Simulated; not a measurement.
# Sm2Ru2As2O2, PBE +U: a self-consistent calculation at fixed positions

Program: an electronic-structure code (development build), plane waves with its own PAW datasets. The cell is a known structure type with other elements put in, at an estimated volume. It was generated, and needn't be a real material.

## Input

Lengths are in Å, energies in eV and positions fractional. Keys for the starting density, mixing and convergence are left out.

```yaml
crystal:
  lattice:
    - [4.03237656, 0.0, 0.0]
    - [0.0, 4.03237656, 0.0]
    - [0.0, 0.0, 8.08500938]
  atoms:
    - { symbol: Sm, position: [0.25, 0.25, 0.13338] }
    - { symbol: Sm, position: [0.75, 0.75, 0.86662] }
    - { symbol: Ru, position: [0.75, 0.25, 0.5] }
    - { symbol: Ru, position: [0.25, 0.75, 0.5] }
    - { symbol: As, position: [0.25, 0.25, 0.6664] }
    - { symbol: As, position: [0.75, 0.75, 0.3336] }
    - { symbol: O, position: [0.75, 0.25, 0.0] }
    - { symbol: O, position: [0.25, 0.75, 0.0] }
kpoints:
  mp_grid: { grid: [5, 5, 3], shift: [0.5, 0.5, 0.5] }
magnetization:
  spin_polarized: false
scf:
  occupations: { method: fermi_dirac }
hamiltonian:
  pseudopotentials: { kind: paw }
  xc: pbe
  hubbard:
    projectors: all-electron-ortho-atomic
    sites:
      - { species: Ru, l: d, u_eff: 3.1 }
      - { species: Sm, l: f, u_eff: 4.86 }
basis:
  ecutwfc: 420
```

## Result

- Free energy: -39083.6952 eV per cell, -4885.4619 eV per atom (its zero depends on the PAW datasets)
- Energy extrapolated to zero smearing: -39083.5442 eV per cell
- Valence electrons: 106
- k-points at the start of the run: 38 (the crystal's symmetry wasn't imposed)
- Spin: not polarised

Electrons near each atom are the smooth valence density's integral over a sphere (radii in Å: Sm 1.40, Ru 1.40, As 1.40, O 0.95). The spheres may overlap, only waves up to 11 Å⁻¹ are summed, and the values aren't ionic charges.

| Atom | Electrons |
|---|---|
| Sm 1 | 13.83 |
| Sm 2 | 13.83 |
| Ru 3 | 15.47 |
| Ru 4 | 15.47 |
| As 5 | 14.48 |
| As 6 | 14.48 |
| O 7 | 5.73 |
| O 8 | 5.73 |

Eigenvalues of the Hubbard occupation matrices (for one spin):

- Sm 1 4f: 0.01 0.01 0.01 0.01 0.66 0.99 0.99
- Sm 2 4f: 0.01 0.01 0.01 0.01 0.66 0.99 0.99
- Ru 3 4d: 0.69 0.75 0.75 0.77 0.83
- Ru 4 4d: 0.69 0.75 0.75 0.77 0.83

Long-wave Fourier components of the smooth valence density, as its integral over the cell times exp(-iG·r), in electrons:

| h k l | d, Å | Re | Im |
|---|---|---|---|
| 0 0 1 | 8.085 | -12.9 | 0.00 |
| 0 0 2 | 4.043 | 20.4 | 0.00 |
| 0 1 1 | 3.608 | 4.23 | 0.00 |
| 0 1 -1 | 3.608 | -4.23 | 0.00 |
| 1 0 1 | 3.608 | 4.23 | 0.00 |
| 1 0 -1 | 3.608 | -4.23 | 0.00 |
| 0 1 2 | 2.855 | -33.3 | 0.00 |
| 0 1 -2 | 2.855 | 33.3 | 0.00 |
| 1 0 2 | 2.855 | -33.3 | 0.00 |
| 1 0 -2 | 2.855 | 33.3 | 0.00 |
| 1 1 0 | 2.851 | -8.59 | 0.00 |
| 1 -1 0 | 2.851 | 8.59 | 0.00 |
| 0 0 3 | 2.695 | -2.93 | 0.00 |
| 1 1 1 | 2.689 | -10.0 | 0.00 |

A later search on this cell and these settings reached a lower state, so the state above isn't the ground state.
